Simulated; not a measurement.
# Ba4Sb4Tl2, r2SCAN: a self-consistent calculation at fixed positions

Program: an electronic-structure code (development build), plane waves with its own PAW datasets. The cell is a known structure type with other elements put in, at an estimated volume. It was generated, and needn't be a real material.

## Input

Lengths are in Å, energies in eV and positions fractional. Keys for the starting density, mixing and convergence are left out.

```yaml
crystal:
  lattice:
    - [0.0, 0.0, 7.167859]
    - [7.277853, -3.703502, 3.58393]
    - [7.277853, 3.703502, -3.58393]
  atoms:
    - { symbol: Ba, position: [0.29777, 0.06494, 0.66048] }
    - { symbol: Ba, position: [0.70223, 0.93506, 0.33952] }
    - { symbol: Ba, position: [0.20223, 0.66048, 0.06494] }
    - { symbol: Ba, position: [0.79777, 0.33952, 0.93506] }
    - { symbol: Sb, position: [0.29336, 0.81765, 0.40437] }
    - { symbol: Sb, position: [0.70664, 0.18235, 0.59563] }
    - { symbol: Sb, position: [0.20664, 0.40437, 0.81765] }
    - { symbol: Sb, position: [0.79336, 0.59563, 0.18235] }
    - { symbol: Tl, position: [0.25, 0.5, 0.5] }
    - { symbol: Tl, position: [0.75, 0.5, 0.5] }
kpoints:
  mp_grid: { grid: [4, 3, 3], shift: [0.0, 0.0, 0.0] }
magnetization:
  spin_polarized: false
scf:
  occupations: { method: fermi_dirac }
  lower_state_search: "off"
hamiltonian:
  pseudopotentials: { kind: paw }
  xc: r2scan
basis:
  ecutwfc: 500
```

## Result

- Free energy: -72780.0224 eV per cell, -7278.0022 eV per atom (its zero depends on the PAW datasets)
- Energy extrapolated to zero smearing: -72779.9624 eV per cell
- Valence electrons: 126
- k-points at the start of the run: 14
- Spin: not polarised

Electrons near each atom are the smooth valence density's integral over a sphere (radii in Å: Ba 1.40, Sb 1.40, Tl 1.40). The spheres may overlap, only waves up to 11 Å⁻¹ are summed, and the values aren't ionic charges.

| Atom | Electrons |
|---|---|
| Ba 1 | 7.33 |
| Ba 2 | 7.33 |
| Ba 3 | 7.33 |
| Ba 4 | 7.33 |
| Sb 5 | 13.20 |
| Sb 6 | 13.20 |
| Sb 7 | 13.20 |
| Sb 8 | 13.20 |
| Tl 9 | 11.50 |
| Tl 10 | 11.50 |

Long-wave Fourier components of the smooth valence density, as its integral over the cell times exp(-iG·r), in electrons:

| h k l | d, Å | Re | Im |
|---|---|---|---|
| 0 1 1 | 7.278 | 27.6 | 0.00 |
| 0 1 0 | 6.601 | -27.5 | 0.00 |
| 0 0 1 | 6.601 | -27.5 | 0.00 |
| 1 0 -2 | 4.204 | -22.4 | 0.00 |
| 1 1 1 | 4.204 | -22.4 | 0.00 |
| 1 2 0 | 4.204 | 22.4 | 0.00 |
| 1 -1 -1 | 4.204 | 22.4 | 0.00 |
| 0 1 2 | 4.059 | -17.0 | 0.00 |
| 0 2 1 | 4.059 | -17.0 | 0.00 |
| 0 1 -1 | 3.704 | -34.5 | 0.00 |
| 0 2 2 | 3.639 | -39.7 | 0.00 |
| 2 1 -1 | 3.584 | 42.4 | 0.00 |
| 0 2 0 | 3.301 | 11.4 | 0.00 |
| 0 0 2 | 3.301 | 11.4 | 0.00 |

This state isn't known to be the ground state.
